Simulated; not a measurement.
# Mn2, LDA with spin-orbit coupling: a self-consistent calculation at fixed positions

Program: an electronic-structure code (development build), plane waves with its own PAW datasets. The cell is a known structure type with other elements put in, at an estimated volume. It was generated, and needn't be a real material.

## Input

Lengths are in Å, energies in eV and positions fractional. Keys for the starting density, mixing and convergence are left out.

```yaml
crystal:
  lattice:
    - [2.86635144, 0.05976381, 0.01671586]
    - [-0.05837441, 2.56851903, -0.10246382]
    - [-0.07620555, -0.19661767, 3.98021932]
  atoms:
    - { symbol: Mn, position: [0.000753161, 0.959961069, 0.984923918], spin: 3.43, spin_axis: [0.0, 0.0, 1.0] }
    - { symbol: Mn, position: [0.500336249, 0.50538051, 0.501356387], spin: 3.43, spin_axis: [0.86603, 0.0, 0.5] }
kpoints:
  mp_grid: { grid: [6, 7, 5], shift: [0.5, 0.0, 0.5] }
magnetization:
  noncollinear: true
  spin_orbit: true
scf:
  occupations: { method: fermi_dirac, width: 0.0382 }
hamiltonian:
  pseudopotentials: { kind: paw_fr }
  xc: lda
basis:
  ecutwfc: 420
```

## Result

The moments were held by a constraint that the input above leaves out: spin_locking {"lock_directions": true}.

- Free energy: -7680.8700 eV per cell, -3840.4350 eV per atom (its zero depends on the PAW datasets)
- Energy extrapolated to zero smearing: -7680.8588 eV per cell
- Valence electrons: 30
- k-points at the start of the run: 210
- Spin: spinor wavefunctions
- Total spin moment of the cell: about (1.9, 0.0, 3.3) μB

Electrons near each atom are the smooth valence density's integral over a sphere (radii in Å: Mn 1.40). The spheres may overlap, only waves up to 11 Å⁻¹ are summed, and the values aren't ionic charges. The spin moments are the program's own, under a smooth weight round each atom that overlaps its neighbours', so an atom can show some of a neighbour's spin and they needn't add up to the total.

| Atom | Electrons | Spin moment (x, y, z), μB |
|---|---|---|
| Mn 1 | 14.40 | 0.02, 0.00, 2.01 |
| Mn 2 | 14.40 | 1.73, 0.00, 1.02 |

Long-wave Fourier components of the smooth valence density, as its integral over the cell times exp(-iG·r), in electrons:

| h k l | d, Å | Re | Im |
|---|---|---|---|
| 0 0 1 | 3.970 | -0.05 | 1.25 |
| 1 0 0 | 2.867 | 0.00 | -0.03 |
| 0 1 0 | 2.561 | -0.29 | 2.64 |
| 1 0 -1 | 2.340 | 17.2 | -0.80 |
| 1 0 1 | 2.308 | 17.0 | 0.68 |
| 0 1 -1 | 2.245 | 16.5 | 1.09 |
| 0 1 1 | 2.070 | 14.9 | 2.28 |
| 0 0 2 | 1.985 | 14.7 | 1.27 |
| 1 -1 0 | 1.913 | 14.0 | -1.58 |
| 1 1 0 | 1.907 | 13.9 | 1.48 |
| 1 1 -1 | 1.772 | -0.07 | 1.17 |
| 1 -1 1 | 1.763 | -0.08 | -1.19 |
| 1 -1 -1 | 1.687 | -0.37 | -2.35 |
| 1 1 1 | 1.670 | -0.34 | 2.29 |
